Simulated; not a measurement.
# S2GdK, a composed functional: a self-consistent calculation at fixed positions

Program: an electronic-structure code (development build), plane waves with its own PAW datasets. The cell is strained, with displaced atoms. It was generated, and needn't be a real material.

## Input

Lengths are in Å, energies in eV and positions fractional. Keys for the starting density, mixing and convergence are left out.

```yaml
crystal:
  lattice:
    - [2.070997, 3.635997, 0.005929]
    - [-2.002301, 3.596335, -0.0376]
    - [0.055151, -2.443564, 7.327495]
  atoms:
    - { symbol: S, position: [0.228564, 0.242581, 0.707416] }
    - { symbol: S, position: [0.770033, 0.781106, 0.292622] }
    - { symbol: Gd, position: [0.503716, 0.49749, 0.482254], spin: 7.0 }
    - { symbol: K, position: [0.977954, 0.020991, 0.999579] }
kpoints:
  mp_grid: { grid: [3, 3, 2], shift: [0, 0, 0] }
magnetization:
  spin_polarized: true
scf:
  occupations: { method: cold, width: 0.0139 }
hamiltonian:
  pseudopotentials: { kind: paw }
  xc:
    exchange: pbe
    correlation: pbe
    exx: [{ coeff: 0.308, omega: 1.186 }, { coeff: 0.096 }]
basis:
  ecutwfc: 420
```

## Result

The hybrid ran on the mesh above. Its free energy and density were then corrected to a 5×5×3 mesh, by adding the change that a PBE run showed between the two meshes.

- Free energy: -12685.9871 eV per cell, -3171.4968 eV per atom (its zero depends on the PAW datasets)
- Valence electrons: 39
- k-points at the start of the run: 10
- Spin: collinear
- Total spin moment of the cell: about 7.0 μB

Electrons near each atom are the smooth valence density's integral over a sphere (radii in Å: S 1.32, Gd 1.40, K 1.40). The spheres may overlap, only waves up to 11 Å⁻¹ are summed, and the values aren't ionic charges. The spin moments are the program's own, from other spheres that don't overlap.

| Atom | Electrons | Spin moment, μB |
|---|---|---|
| S 1 | 5.34 | -0.03 |
| S 2 | 5.43 | -0.03 |
| Gd 3 | 15.58 | 6.97 |
| K 4 | 7.86 | 0.00 |

Long-wave Fourier components of the smooth valence density, as its integral over the cell times exp(-iG·r), in electrons:

| h k l | d, Å | Re | Im |
|---|---|---|---|
| 0 0 1 | 7.316 | -10.8 | -1.69 |
| 0 0 2 | 3.658 | 11.4 | 2.69 |
| 1 1 -1 | 3.573 | -5.77 | 1.40 |
| 1 0 0 | 3.539 | -5.06 | 1.09 |
| 0 1 0 | 3.462 | -5.04 | -0.98 |
| 1 1 0 | 3.425 | 10.7 | 0.40 |
| 1 0 -1 | 3.387 | 10.3 | -0.80 |
| 0 1 -1 | 3.374 | 10.4 | -1.35 |
| 1 1 -2 | 3.032 | 20.6 | -2.75 |
| 1 0 1 | 3.017 | 20.5 | 1.65 |
| 0 1 1 | 2.932 | 19.7 | 0.28 |
| 1 1 1 | 2.778 | -2.62 | -1.12 |
| 0 1 -2 | 2.777 | -2.96 | 1.21 |
| 1 0 -2 | 2.754 | -2.89 | 2.98 |

This state isn't known to be the ground state.
